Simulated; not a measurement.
# BaTiO3, LDA with spin-orbit coupling: a self-consistent calculation at fixed positions

Program: an electronic-structure code (development build), plane waves with its own PAW datasets. The cell matches entry 9016084 of the Crystallography Open Database, at 1.004 times its volume per atom.

## Input

Lengths are in Å, energies in eV and positions fractional. Keys for the starting density, mixing and convergence are left out.

```yaml
crystal:
  lattice:
    - [-3.98918262, 0.0, 0.0]
    - [0.0, -2.8406693, 2.84943046]
    - [0.0, 2.8406693, 2.84943046]
  atoms:
    - { symbol: Ba, position: [0.0, 0.0, 0.0] }
    - { symbol: Ti, position: [0.5, 0.5079, 0.5079], spin: 1, spin_axis: [0.0, 0.70602, 0.70819] }
    - { symbol: O, position: [0.0, 0.4921, 0.4921] }
    - { symbol: O, position: [0.5, 0.99371, 0.50251] }
    - { symbol: O, position: [0.5, 0.50251, 0.99371] }
kpoints:
  mp_grid: { grid: [5, 5, 5], shift: [0.0, 0.5, 0.5] }
magnetization:
  noncollinear: true
  spin_orbit: true
scf:
  occupations: { method: fermi_dirac, width: 0.1 }
hamiltonian:
  pseudopotentials: { kind: paw_fr }
  xc: lda
basis:
  ecutwfc: 420
```

## Result

- Free energy: -9909.0245 eV per cell, -1981.8049 eV per atom (its zero depends on the PAW datasets)
- Energy extrapolated to zero smearing: -9909.0245 eV per cell
- Valence electrons: 40
- k-points at the start of the run: 65
- Spin: spinor wavefunctions, with every site's spin moment under 0.01 μB

Electrons near each atom are the smooth valence density's integral over a sphere (radii in Å: Ba 1.40, Ti 1.40, O 0.95). The spheres may overlap, only waves up to 11 Å⁻¹ are summed, and the values aren't ionic charges.

| Atom | Electrons |
|---|---|
| Ba 1 | 7.44 |
| Ti 2 | 11.71 |
| O 3 | 5.67 |
| O 4 | 5.66 |
| O 5 | 5.66 |

Long-wave Fourier components of the smooth valence density, as its integral over the cell times exp(-iG·r), in electrons:

| h k l | d, Å | Re | Im |
|---|---|---|---|
| 0 0 1 | 4.024 | -8.50 | 0.47 |
| 0 1 0 | 4.024 | -8.50 | 0.47 |
| 1 0 0 | 3.989 | -8.51 | 0.00 |
| 0 1 1 | 2.849 | 5.56 | -0.48 |
| 0 1 -1 | 2.841 | 5.61 | 0.00 |
| 1 0 1 | 2.833 | 5.57 | -0.81 |
| 1 0 -1 | 2.833 | 5.57 | 0.81 |
| 1 1 0 | 2.833 | 5.57 | -0.81 |
| 1 -1 0 | 2.833 | 5.57 | 0.81 |
| 1 1 1 | 2.319 | 7.01 | 1.11 |
| 1 -1 -1 | 2.319 | 7.01 | -1.11 |
| 1 1 -1 | 2.314 | 6.97 | 0.00 |
| 1 -1 1 | 2.314 | 6.97 | 0.00 |
| 0 0 2 | 2.012 | 14.8 | -0.02 |

This state isn't known to be the ground state.
